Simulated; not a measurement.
# F6CdPd, PBE: a self-consistent calculation at fixed positions

Program: an electronic-structure code (development build), plane waves with its own PAW datasets. The cell is a known structure type with other elements put in, then strained and with its atoms displaced. It was generated, and needn't be a real material.

## Input

Lengths are in Å, energies in eV and positions fractional. Keys for the starting density, mixing and convergence are left out.

```yaml
crystal:
  lattice:
    - [5.008323, 0.006403, -0.008412]
    - [-2.498616, 4.307171, -0.011186]
    - [-2.510325, 1.416662, 4.787077]
  atoms:
    - { symbol: F, position: [0.227206, 0.090659, 0.767252] }
    - { symbol: F, position: [0.963578, 0.393421, 0.786604] }
    - { symbol: F, position: [0.599737, 0.71784, 0.825944] }
    - { symbol: F, position: [0.74707, 0.929575, 0.184868] }
    - { symbol: F, position: [0.088097, 0.64222, 0.198104] }
    - { symbol: F, position: [0.375766, 0.218137, 0.225462] }
    - { symbol: Cd, position: [0.476646, 0.499341, 0.497744] }
    - { symbol: Pd, position: [0.036805, 0.985819, 0.014501] }
kpoints:
  mp_grid: { grid: [4, 4, 4], shift: [0.0, 0.0, 0.5] }
magnetization:
  spin_polarized: false
scf:
  occupations: { method: fermi_dirac }
  lower_state_search: "off"
hamiltonian:
  pseudopotentials: { kind: paw }
  xc: pbe
basis:
  ecutwfc: 420
```

## Result

- Free energy: -20070.8982 eV per cell, -2508.8623 eV per atom (its zero depends on the PAW datasets)
- Energy extrapolated to zero smearing: -20070.8982 eV per cell
- Valence electrons: 80
- k-points at the start of the run: 32
- Spin: not polarised

Electrons near each atom are the smooth valence density's integral over a sphere (radii in Å: F 0.96, Cd 1.40, Pd 1.40). The spheres may overlap, only waves up to 11 Å⁻¹ are summed, and the values aren't ionic charges.

| Atom | Electrons |
|---|---|
| F 1 | 6.82 |
| F 2 | 6.68 |
| F 3 | 6.68 |
| F 4 | 6.70 |
| F 5 | 6.96 |
| F 6 | 6.81 |
| Cd 7 | 18.62 |
| Pd 8 | 19.46 |

Long-wave Fourier components of the smooth valence density, as its integral over the cell times exp(-iG·r), in electrons:

| h k l | d, Å | Re | Im |
|---|---|---|---|
| 0 0 1 | 4.788 | 8.59 | -1.43 |
| 1 0 0 | 4.143 | 0.36 | -7.85 |
| 1 -1 -1 | 4.141 | 2.13 | -4.70 |
| 0 1 0 | 4.136 | -0.10 | 1.44 |
| 1 0 -1 | 3.722 | 28.0 | 0.49 |
| 1 -1 0 | 3.707 | 30.1 | -1.33 |
| 0 1 1 | 3.684 | 30.5 | 0.08 |
| 0 1 -1 | 2.769 | 20.9 | 7.26 |
| 1 -1 -2 | 2.762 | 23.4 | -0.21 |
| 1 0 1 | 2.757 | 22.4 | 1.91 |
| 2 -1 -1 | 2.504 | 5.47 | -1.49 |
| 1 1 0 | 2.495 | 7.42 | -0.41 |
| 1 -2 -1 | 2.490 | 7.36 | -1.16 |
| 1 0 -2 | 2.402 | -3.75 | 4.43 |

This state isn't known to be the ground state.
